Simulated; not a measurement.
# Ge6Mn6Sc, r2SCAN: a self-consistent calculation at fixed positions

Program: an electronic-structure code (development build), plane waves with its own PAW datasets. The cell is a slab in vacuum. It was generated, and needn't be a real material.

## Input

Lengths are in Å, energies in eV and positions fractional. Keys for the starting density, mixing and convergence are left out.

```yaml
crystal:
  lattice:
    - [5.065819, 0.0, 0.0]
    - [-2.52506, -4.390335, 0.0]
    - [0.0, 0.0, 23.49389684]
  atoms:
    - { symbol: Ge, position: [0.004222, 0.990249, 0.4123223] }
    - { symbol: Ge, position: [0.053363, 0.023764, 0.63820391] }
    - { symbol: Mn, position: [0.998658, 0.497963, 0.43882231] }
    - { symbol: Mn, position: [0.45381, 0.47063, 0.44389377] }
    - { symbol: Mn, position: [0.537334, 0.033498, 0.43956172] }
    - { symbol: Mn, position: [0.505137, 0.014628, 0.60835005] }
    - { symbol: Mn, position: [0.47336, 0.491815, 0.60772651] }
    - { symbol: Mn, position: [0.976013, 0.512212, 0.60934417] }
    - { symbol: Sc, position: [0.013939, 0.967846, 0.53111775] }
    - { symbol: Ge, position: [0.645788, 0.324367, 0.36372243] }
    - { symbol: Ge, position: [0.376626, 0.707797, 0.36179609] }
    - { symbol: Ge, position: [0.693488, 0.317748, 0.52768341] }
    - { symbol: Ge, position: [0.333633, 0.64184, 0.51989314] }
kpoints:
  mp_grid: { grid: [4, 4, 1], shift: [0.5, 0.5, 0.0] }
magnetization:
  spin_polarized: false
scf:
  occupations: { method: cold, width: 0.1977 }
  lower_state_search: "off"
hamiltonian:
  pseudopotentials: { kind: paw }
  xc: r2scan
efield:
  axis: 3
  dipole_correction: true
basis:
  ecutwfc: 500
```

## Result

- Free energy: -51375.0666 eV per cell, -3951.9282 eV per atom (its zero depends on the PAW datasets)
- Energy extrapolated to zero smearing: -51375.0478 eV per cell
- Valence electrons: 185
- k-points at the start of the run: 8
- Spin: not polarised

Electrons near each atom are the smooth valence density's integral over a sphere (radii in Å: Ge 1.40, Mn 1.40, Sc 1.40). The spheres may overlap, only waves up to 11 Å⁻¹ are summed, and the values aren't ionic charges.

| Atom | Electrons |
|---|---|
| Ge 1 | 13.05 |
| Ge 2 | 13.12 |
| Mn 3 | 15.17 |
| Mn 4 | 15.25 |
| Mn 5 | 15.31 |
| Mn 6 | 14.76 |
| Mn 7 | 14.74 |
| Mn 8 | 14.77 |
| Sc 9 | 9.65 |
| Ge 10 | 13.21 |
| Ge 11 | 13.06 |
| Ge 12 | 13.51 |
| Ge 13 | 13.50 |

Long-wave Fourier components of the smooth valence density, as its integral over the cell times exp(-iG·r), in electrons:

| h k l | d, Å | Re | Im |
|---|---|---|---|
| 0 0 1 | 23.494 | -153 | 0.38 |
| 0 0 2 | 11.747 | 76.5 | 0.37 |
| 0 0 3 | 7.831 | 3.46 | -3.66 |
| 0 0 4 | 5.873 | -49.4 | 10.1 |
| 0 0 5 | 4.699 | 50.3 | -17.6 |
| 1 0 0 | 4.391 | -18.7 | -3.32 |
| 0 1 0 | 4.390 | -14.5 | -5.97 |
| 1 -1 0 | 4.385 | -17.1 | -3.65 |
| 1 0 1 | 4.317 | 18.2 | 12.5 |
| 1 0 -1 | 4.317 | 12.7 | -7.85 |
| 0 1 1 | 4.316 | 15.1 | 10.5 |
| 0 1 -1 | 4.316 | 12.2 | 0.04 |
| 1 -1 1 | 4.310 | 18.6 | 9.71 |
| 1 -1 -1 | 4.310 | 11.8 | -5.24 |

This state isn't known to be the ground state.
